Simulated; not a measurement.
# AgHg2Ti, PBE: a self-consistent calculation at fixed positions

Program: an electronic-structure code (development build), plane waves with its own PAW datasets. The cell matches entry 1509376 of the Crystallography Open Database, at 0.983 times its volume per atom.

## Input

Lengths are in Å, energies in eV and positions fractional. Keys for the starting density, mixing and convergence are left out.

```yaml
crystal:
  lattice:
    - [4.125985, 0.0, 0.0]
    - [0.0, 4.125985, 0.0]
    - [0.0, 0.0, 4.036505]
  atoms:
    - { symbol: Ag, position: [0.0, 0.0, 0.0] }
    - { symbol: Hg, position: [0.0, 0.5, 0.5] }
    - { symbol: Hg, position: [0.5, 0.0, 0.5] }
    - { symbol: Ti, position: [0.5, 0.5, 0.0] }
kpoints:
  mp_grid: { grid: [4, 4, 5], shift: [0.0, 0.0, 0.0] }
magnetization:
  spin_polarized: false
scf:
  occupations: { method: fermi_dirac }
  lower_state_search: "off"
hamiltonian:
  pseudopotentials: { kind: paw }
  xc: pbe
basis:
  ecutwfc: 420
```

## Result

- Free energy: -37716.2376 eV per cell, -9429.0594 eV per atom (its zero depends on the PAW datasets)
- Energy extrapolated to zero smearing: -37716.1477 eV per cell
- Valence electrons: 71
- k-points at the start of the run: 18
- Spin: not polarised

Electrons near each atom are the smooth valence density's integral over a sphere (radii in Å: Ag 1.40, Hg 1.40, Ti 1.40). The spheres may overlap, only waves up to 11 Å⁻¹ are summed, and the values aren't ionic charges.

| Atom | Electrons |
|---|---|
| Ag 1 | 18.26 |
| Hg 2 | 18.83 |
| Hg 3 | 18.83 |
| Ti 4 | 10.81 |

Long-wave Fourier components of the smooth valence density, as its integral over the cell times exp(-iG·r), in electrons:

| h k l | d, Å | Re | Im |
|---|---|---|---|
| 0 1 0 | 4.126 | 6.15 | 0.00 |
| 1 0 0 | 4.126 | 6.15 | 0.00 |
| 0 0 1 | 4.037 | -6.55 | 0.00 |
| 1 1 0 | 2.917 | -4.94 | 0.00 |
| 1 -1 0 | 2.917 | -4.94 | 0.00 |
| 0 1 1 | 2.885 | 5.25 | 0.00 |
| 0 1 -1 | 2.885 | 5.25 | 0.00 |
| 1 0 1 | 2.885 | 5.25 | 0.00 |
| 1 0 -1 | 2.885 | 5.25 | 0.00 |
| 1 1 1 | 2.365 | 35.6 | 0.00 |
| 1 1 -1 | 2.365 | 35.6 | 0.00 |
| 1 -1 1 | 2.365 | 35.6 | 0.00 |
| 1 -1 -1 | 2.365 | 35.6 | 0.00 |
| 0 2 0 | 2.063 | 30.0 | 0.00 |

This state isn't known to be the ground state.
